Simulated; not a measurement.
# Se2SmCs, r2SCAN: a self-consistent calculation at fixed positions

Program: an electronic-structure code (development build), plane waves with its own PAW datasets. The cell is a known structure type with other elements put in, at an estimated volume. It was generated, and needn't be a real material.

## Input

Lengths are in Å, energies in eV and positions fractional. Keys for the starting density, mixing and convergence are left out.

```yaml
crystal:
  lattice:
    - [2.169996, 3.758542, 0.0]
    - [-2.169996, 3.758542, 0.0]
    - [0.0, -2.505695, 7.993004]
  atoms:
    - { symbol: Se, position: [0.2337, 0.2337, 0.7011] }
    - { symbol: Se, position: [0.7663, 0.7663, 0.2989] }
    - { symbol: Sm, position: [0.5, 0.5, 0.5] }
    - { symbol: Cs, position: [0.0, 0.0, 0.0] }
kpoints:
  mp_grid: { grid: [5, 5, 3], shift: [0.0, 0.0, 0.0] }
magnetization:
  spin_polarized: false
scf:
  occupations: { method: methfessel_paxton, width: 0.1327 }
hamiltonian:
  pseudopotentials: { kind: paw }
  xc: r2scan
basis:
  ecutwfc: 500
```

## Result

- Free energy: -24902.7071 eV per cell, -6225.6768 eV per atom (its zero depends on the PAW datasets)
- Energy extrapolated to zero smearing: -24902.7097 eV per cell
- Valence electrons: 57
- k-points at the start of the run: 38 (the crystal's symmetry wasn't imposed)
- Spin: not polarised

Electrons near each atom are the smooth valence density's integral over a sphere (radii in Å: Se 1.40, Sm 1.40, Cs 1.40). The spheres may overlap, only waves up to 11 Å⁻¹ are summed, and the values aren't ionic charges.

| Atom | Electrons |
|---|---|
| Se 1 | 15.11 |
| Se 2 | 15.11 |
| Sm 3 | 13.56 |
| Cs 4 | 6.73 |

Long-wave Fourier components of the smooth valence density, as its integral over the cell times exp(-iG·r), in electrons:

| h k l | d, Å | Re | Im |
|---|---|---|---|
| 0 0 1 | 7.993 | -16.0 | 0.00 |
| 0 0 2 | 3.997 | -5.51 | 0.00 |
| 0 1 0 | 3.713 | -3.41 | 0.00 |
| 1 0 0 | 3.713 | -3.41 | 0.00 |
| 1 1 -1 | 3.713 | -3.41 | 0.00 |
| 0 1 -1 | 3.586 | -9.77 | 0.00 |
| 1 0 -1 | 3.586 | -9.77 | 0.00 |
| 1 1 0 | 3.586 | -9.77 | 0.00 |
| 0 1 1 | 3.184 | 33.4 | 0.00 |
| 1 0 1 | 3.184 | 33.4 | 0.00 |
| 1 1 -2 | 3.184 | 33.4 | 0.00 |
| 0 1 -2 | 2.958 | 5.00 | 0.00 |
| 1 0 -2 | 2.958 | 5.00 | 0.00 |
| 1 1 1 | 2.958 | 5.00 | 0.00 |

This state isn't known to be the ground state.
